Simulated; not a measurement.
# Cu3NbS4, PBE: a self-consistent calculation at fixed positions

Program: an electronic-structure code (development build), plane waves with its own PAW datasets. The cell matches entry 2206580 of the Crystallography Open Database, at 0.975 times its volume per atom.

## Input

Lengths are in Å, energies in eV and positions fractional. Keys for the starting density, mixing and convergence are left out.

```yaml
crystal:
  lattice:
    - [5.45434, 0.0, 0.0]
    - [0.0, 5.45434, 0.0]
    - [0.0, 0.0, 5.45434]
  atoms:
    - { symbol: Cu, position: [0.5, 0.0, 0.0], spin: 1, spin_axis: [0.85747, 0.42946, 0.28339] }
    - { symbol: Cu, position: [0.0, 0.5, 0.0], spin: 1, spin_axis: [-0.28222, 0.61416, -0.737] }
    - { symbol: Cu, position: [0.0, 0.0, 0.5], spin: 1, spin_axis: [0.12118, 0.02109, -0.99241] }
    - { symbol: Nb, position: [0.0, 0.0, 0.0], spin: 1, spin_axis: [-0.31127, -0.92596, -0.21382] }
    - { symbol: S, position: [0.2426, 0.2426, 0.2426] }
    - { symbol: S, position: [0.2426, 0.7574, 0.7574] }
    - { symbol: S, position: [0.7574, 0.7574, 0.2426] }
    - { symbol: S, position: [0.7574, 0.2426, 0.7574] }
kpoints:
  mp_grid: { grid: [4, 4, 4], shift: [0.5, 0.5, 0.5] }
magnetization:
  noncollinear: true
  spin_orbit: false
scf:
  occupations: { method: fermi_dirac }
hamiltonian:
  pseudopotentials: { kind: paw }
  xc: pbe
basis:
  ecutwfc: 420
```

## Result

- Free energy: -28040.9345 eV per cell, -3505.1168 eV per atom (its zero depends on the PAW datasets)
- Energy extrapolated to zero smearing: -28040.9345 eV per cell
- Valence electrons: 94
- k-points at the start of the run: 16
- Spin: spinor wavefunctions, with every site's spin moment under 0.01 μB

Electrons near each atom are the smooth valence density's integral over a sphere (radii in Å: Cu 1.40, Nb 1.40, S 1.32). The spheres may overlap, only waves up to 11 Å⁻¹ are summed, and the values aren't ionic charges.

| Atom | Electrons |
|---|---|
| Cu 1 | 18.86 |
| Cu 2 | 18.86 |
| Cu 3 | 18.86 |
| Nb 4 | 11.89 |
| S 5 | 5.50 |
| S 6 | 5.50 |
| S 7 | 5.50 |
| S 8 | 5.50 |

Long-wave Fourier components of the smooth valence density, as its integral over the cell times exp(-iG·r), in electrons:

| h k l | d, Å | Re | Im |
|---|---|---|---|
| 0 0 1 | 5.454 | 28.5 | 0.00 |
| 0 1 0 | 5.454 | 28.5 | 0.00 |
| 1 0 0 | 5.454 | 28.5 | 0.00 |
| 0 1 1 | 3.857 | -7.40 | 0.00 |
| 0 1 -1 | 3.857 | -7.40 | 0.00 |
| 1 0 1 | 3.857 | -7.40 | 0.00 |
| 1 0 -1 | 3.857 | -7.40 | 0.00 |
| 1 1 0 | 3.857 | -7.40 | 0.00 |
| 1 -1 0 | 3.857 | -7.40 | 0.00 |
| 1 1 1 | 3.149 | -37.4 | 11.3 |
| 1 1 -1 | 3.149 | -37.4 | -11.3 |
| 1 -1 1 | 3.149 | -37.4 | -11.3 |
| 1 -1 -1 | 3.149 | -37.4 | 11.3 |
| 0 0 2 | 2.727 | 39.1 | 0.00 |

This state isn't known to be the ground state.
